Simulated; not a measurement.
# CrCaF6O, a composed functional: a self-consistent calculation at fixed positions

Program: an electronic-structure code (development build), plane waves with its own PAW datasets. The cell is a crystal's, with a point defect. It was generated, and needn't be a real material.

## Input

Lengths are in Å, energies in eV and positions fractional. Keys for the starting density, mixing and convergence are left out.

```yaml
crystal:
  lattice:
    - [2.704161, 4.699926, -0.103794]
    - [-2.752045, 4.727571, -0.034575]
    - [-0.045237, -3.213129, 4.94639]
  atoms:
    - { symbol: Cr, position: [0.00804, 0.000842, 0.019872] }
    - { symbol: Ca, position: [0.507068, 0.49994, 0.508361] }
    - { symbol: F, position: [0.223436, 0.63292, 0.781079] }
    - { symbol: F, position: [0.946478, 0.230938, 0.789816] }
    - { symbol: F, position: [0.619749, 0.926148, 0.770526] }
    - { symbol: F, position: [0.787222, 0.335901, 0.197559] }
    - { symbol: F, position: [0.04564, 0.79052, 0.231869] }
    - { symbol: F, position: [0.374574, 0.068276, 0.240163] }
    - { symbol: O, position: [0.163871, 0.284052, 0.682052] }
kpoints:
  mp_grid: { grid: [3, 2, 2], shift: [0, 0, 0] }
magnetization:
  spin_polarized: false
scf:
  occupations: { method: gaussian, width: 0.0398 }
hamiltonian:
  pseudopotentials: { kind: paw }
  xc: { exchange: pbesol, correlation: pbesol, exx: { coeff: 0.062 } }
total_charge: -1
basis:
  ecutwfc: 420
```

## Result

The hybrid ran on the mesh above. Its free energy and density were then corrected to a 4×4×4 mesh, by adding the change that a PBEsol run showed between the two meshes.

- Free energy: -10507.3196 eV per cell, -1167.4800 eV per atom (its zero depends on the PAW datasets)
- Valence electrons: 73
- k-points at the start of the run: 8
- Spin: not polarised

Electrons near each atom are the smooth valence density's integral over a sphere (radii in Å: Cr 1.40, Ca 1.40, F 0.96, O 0.95). The spheres may overlap, only waves up to 11 Å⁻¹ are summed, and the values aren't ionic charges.

| Atom | Electrons |
|---|---|
| Cr 1 | 14.32 |
| Ca 2 | 8.39 |
| F 3 | 6.68 |
| F 4 | 6.67 |
| F 5 | 6.70 |
| F 6 | 6.75 |
| F 7 | 6.70 |
| F 8 | 6.73 |
| O 9 | 5.33 |

Long-wave Fourier components of the smooth valence density, as its integral over the cell times exp(-iG·r), in electrons:

| h k l | d, Å | Re | Im |
|---|---|---|---|
| 0 0 1 | 4.897 | 8.65 | 3.83 |
| 1 1 -1 | 4.526 | 8.79 | 6.03 |
| 0 1 0 | 4.523 | 9.26 | -5.85 |
| 1 0 0 | 4.429 | 12.1 | -4.64 |
| 1 0 -1 | 4.026 | 15.0 | 2.43 |
| 0 1 -1 | 3.971 | 15.7 | 5.20 |
| 1 1 0 | 3.914 | 14.8 | -2.62 |
| 1 1 -2 | 2.939 | 18.4 | 0.34 |
| 0 1 1 | 2.914 | 15.6 | -3.61 |
| 1 0 1 | 2.844 | 17.5 | 1.77 |
| 1 2 -1 | 2.735 | 5.97 | -0.85 |
| 1 -1 0 | 2.727 | 2.50 | 3.12 |
| 2 1 -1 | 2.710 | 0.45 | 0.89 |
| 1 0 -2 | 2.533 | -1.41 | 5.42 |

This state isn't known to be the ground state.
